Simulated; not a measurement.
# Au5ZnS, BLYP: a self-consistent calculation at fixed positions

Program: an electronic-structure code (development build), plane waves with its own PAW datasets. The cell is a known structure type with other elements put in, at an estimated volume, with no exact symmetry. It was generated, and needn't be a real material.

## Input

Lengths are in Å, energies in eV and positions fractional. Keys for the starting density, mixing and convergence are left out.

```yaml
crystal:
  lattice:
    - [4.26793933, -0.00958845, 0.03032298]
    - [-0.00958845, 4.16464468, -0.02505672]
    - [0.05325803, -0.0440082, 7.35383827]
  atoms:
    - { symbol: Au, position: [0.497879, 0.999506, 0.738685] }
    - { symbol: Au, position: [0.013629, 0.518767, 0.744319] }
    - { symbol: Au, position: [0.495718, 0.996092, 0.290975] }
    - { symbol: Au, position: [0.995025, 0.483518, 0.281398] }
    - { symbol: Au, position: [0.017177, 0.97755, 0.995669] }
    - { symbol: Zn, position: [0.478455, 0.487216, 0.999628] }
    - { symbol: S, position: [0.978549, 0.013544, 0.505086] }
kpoints:
  mp_grid: { grid: [4, 4, 3], shift: [0.0, 0.0, 0.5] }
magnetization:
  spin_polarized: false
scf:
  occupations: { method: fermi_dirac, width: 0.1158 }
  lower_state_search: "off"
hamiltonian:
  pseudopotentials: { kind: paw }
  xc: blyp
basis:
  ecutwfc: 420
```

## Result

- Free energy: -70114.1733 eV per cell, -10016.3105 eV per atom (its zero depends on the PAW datasets)
- Energy extrapolated to zero smearing: -70114.1152 eV per cell
- Valence electrons: 113
- k-points at the start of the run: 26
- Spin: not polarised

Electrons near each atom are the smooth valence density's integral over a sphere (radii in Å: Au 1.40, Zn 1.40, S 1.32). The spheres may overlap, only waves up to 11 Å⁻¹ are summed, and the values aren't ionic charges.

| Atom | Electrons |
|---|---|
| Au 1 | 17.81 |
| Au 2 | 17.85 |
| Au 3 | 17.77 |
| Au 4 | 17.79 |
| Au 5 | 17.86 |
| Zn 6 | 11.10 |
| S 7 | 5.31 |

Long-wave Fourier components of the smooth valence density, as its integral over the cell times exp(-iG·r), in electrons:

| h k l | d, Å | Re | Im |
|---|---|---|---|
| 0 0 1 | 7.353 | 13.6 | 1.51 |
| 1 0 0 | 4.268 | 8.77 | -3.80 |
| 0 1 0 | 4.164 | 8.74 | 1.56 |
| 1 0 1 | 3.714 | 3.74 | -2.88 |
| 0 0 2 | 3.676 | -25.2 | 9.63 |
| 1 0 -1 | 3.668 | 0.83 | -3.37 |
| 0 1 -1 | 3.642 | 2.30 | 0.94 |
| 0 1 1 | 3.605 | -3.14 | 2.21 |
| 1 -1 0 | 2.987 | -24.5 | -1.54 |
| 1 1 0 | 2.974 | -23.8 | 2.32 |
| 1 0 2 | 2.805 | 4.61 | -0.98 |
| 1 -1 1 | 2.786 | 23.7 | -3.04 |
| 0 1 -2 | 2.773 | 5.22 | -0.62 |
| 1 0 -2 | 2.766 | 4.44 | -0.94 |

This state isn't known to be the ground state.
